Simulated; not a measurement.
# Au4Mg2Sn2Ge, PBE: a self-consistent calculation at fixed positions

Program: an electronic-structure code (development build), plane waves with its own PAW datasets. The cell is a crystal's, with a point defect. It was generated, and needn't be a real material.

## Input

Lengths are in Å, energies in eV and positions fractional. Keys for the starting density, mixing and convergence are left out.

```yaml
crystal:
  lattice:
    - [2.22455, 3.875024, 0.002014]
    - [-2.353758, 3.949622, -0.019428]
    - [0.041602, -0.019507, 8.750355]
  atoms:
    - { symbol: Au, position: [0.31814, 0.322407, 0.112553] }
    - { symbol: Au, position: [0.627944, 0.735896, 0.581514] }
    - { symbol: Au, position: [0.288814, 0.30329, 0.404993] }
    - { symbol: Au, position: [0.681874, 0.648216, 0.861609] }
    - { symbol: Mg, position: [0.667725, 0.60512, 0.230087] }
    - { symbol: Mg, position: [0.301554, 0.39489, 0.72283] }
    - { symbol: Sn, position: [0.939939, 0.040845, 0.017229] }
    - { symbol: Sn, position: [0.977445, 0.001563, 0.48439] }
    - { symbol: Ge, position: [0.138048, 0.079318, 0.242015] }
kpoints:
  mp_grid: { grid: [5, 5, 2], shift: [0.0, 0.5, 0.0] }
magnetization:
  spin_polarized: false
scf:
  occupations: { method: fermi_dirac }
  lower_state_search: "off"
hamiltonian:
  pseudopotentials: { kind: paw }
  xc: pbe
basis:
  ecutwfc: 420
```

## Result

- Free energy: -72779.2207 eV per cell, -8086.5801 eV per atom (its zero depends on the PAW datasets)
- Energy extrapolated to zero smearing: -72779.1749 eV per cell
- Valence electrons: 138
- k-points at the start of the run: 26
- Spin: not polarised

Electrons near each atom are the smooth valence density's integral over a sphere (radii in Å: Au 1.40, Mg 1.40, Sn 1.40, Ge 1.40). The spheres may overlap, only waves up to 11 Å⁻¹ are summed, and the values aren't ionic charges.

| Atom | Electrons |
|---|---|
| Au 1 | 18.57 |
| Au 2 | 18.16 |
| Au 3 | 18.57 |
| Au 4 | 18.00 |
| Mg 5 | 9.46 |
| Mg 6 | 8.94 |
| Sn 7 | 12.68 |
| Sn 8 | 12.71 |
| Ge 9 | 15.44 |

Long-wave Fourier components of the smooth valence density, as its integral over the cell times exp(-iG·r), in electrons:

| h k l | d, Å | Re | Im |
|---|---|---|---|
| 0 0 1 | 8.750 | -4.98 | -15.2 |
| 0 0 2 | 4.375 | 6.45 | -5.03 |
| 0 1 0 | 4.008 | -3.81 | -8.54 |
| 1 1 0 | 3.911 | -18.6 | -13.2 |
| 1 0 0 | 3.895 | -5.16 | -7.46 |
| 0 1 -1 | 3.658 | 21.6 | 7.11 |
| 0 1 1 | 3.629 | -30.7 | -16.3 |
| 1 1 -1 | 3.576 | 6.69 | 3.18 |
| 1 0 1 | 3.566 | -20.5 | -6.00 |
| 1 1 1 | 3.565 | 6.70 | -2.70 |
| 1 0 -1 | 3.550 | 25.8 | 15.4 |
| 0 1 -2 | 2.970 | 16.9 | 3.39 |
| 0 1 2 | 2.940 | 15.3 | -0.96 |
| 1 1 -2 | 2.922 | 3.97 | 12.8 |

This state isn't known to be the ground state.
